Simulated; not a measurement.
# Hg2Sr4Se4, PBE: a self-consistent calculation at fixed positions

Program: an electronic-structure code (development build), plane waves with its own PAW datasets. The cell is a known structure type with other elements put in, at an estimated volume. It was generated, and needn't be a real material.

## Input

Lengths are in Å, energies in eV and positions fractional. Keys for the starting density, mixing and convergence are left out.

```yaml
crystal:
  lattice:
    - [7.760518, 0.0, 0.0]
    - [0.0, 9.794586, 0.0]
    - [0.0, 0.0, 4.466927]
  atoms:
    - { symbol: Hg, position: [0.5, 0.5, 0.0] }
    - { symbol: Hg, position: [0.0, 0.0, 0.0] }
    - { symbol: Sr, position: [0.39222, 0.83311, 0.5] }
    - { symbol: Sr, position: [0.60778, 0.16689, 0.5] }
    - { symbol: Sr, position: [0.89222, 0.66689, 0.5] }
    - { symbol: Sr, position: [0.10778, 0.33311, 0.5] }
    - { symbol: Se, position: [0.23025, 0.59445, 0.0] }
    - { symbol: Se, position: [0.76975, 0.40555, 0.0] }
    - { symbol: Se, position: [0.73025, 0.90555, 0.0] }
    - { symbol: Se, position: [0.26975, 0.09445, 0.0] }
kpoints:
  mp_grid: { grid: [3, 2, 4], shift: [0.5, 0.5, 0.0] }
magnetization:
  spin_polarized: false
scf:
  occupations: { method: fermi_dirac }
  lower_state_search: "off"
hamiltonian:
  pseudopotentials: { kind: paw }
  xc: pbe
basis:
  ecutwfc: 420
```

## Result

- Free energy: -63686.8601 eV per cell, -6368.6860 eV per atom (its zero depends on the PAW datasets)
- Energy extrapolated to zero smearing: -63686.7473 eV per cell
- Valence electrons: 144
- k-points at the start of the run: 6
- Spin: not polarised

Electrons near each atom are the smooth valence density's integral over a sphere (radii in Å: Hg 1.40, Sr 1.40, Se 1.40). The spheres may overlap, only waves up to 11 Å⁻¹ are summed, and the values aren't ionic charges.

| Atom | Electrons |
|---|---|
| Hg 1 | 18.86 |
| Hg 2 | 18.86 |
| Sr 3 | 7.94 |
| Sr 4 | 7.94 |
| Sr 5 | 7.94 |
| Sr 6 | 7.94 |
| Se 7 | 15.17 |
| Se 8 | 15.17 |
| Se 9 | 15.17 |
| Se 10 | 15.17 |

Long-wave Fourier components of the smooth valence density, as its integral over the cell times exp(-iG·r), in electrons:

| h k l | d, Å | Re | Im |
|---|---|---|---|
| 1 1 0 | 6.083 | 17.3 | 0.00 |
| 1 -1 0 | 6.083 | 17.3 | 0.00 |
| 0 2 0 | 4.897 | 39.5 | 0.00 |
| 0 0 1 | 4.467 | 58.6 | 0.00 |
| 1 2 0 | 4.142 | -34.1 | 0.00 |
| 1 -2 0 | 4.142 | 34.1 | 0.00 |
| 2 0 0 | 3.880 | -13.9 | 0.00 |
| 2 1 0 | 3.607 | -11.8 | 0.00 |
| 2 -1 0 | 3.607 | 11.8 | 0.00 |
| 1 1 1 | 3.600 | 31.9 | 0.00 |
| 1 1 -1 | 3.600 | 31.9 | 0.00 |
| 1 -1 1 | 3.600 | 31.9 | 0.00 |
| 1 -1 -1 | 3.600 | 31.9 | 0.00 |
| 0 2 1 | 3.300 | 54.3 | 0.00 |

This state isn't known to be the ground state.
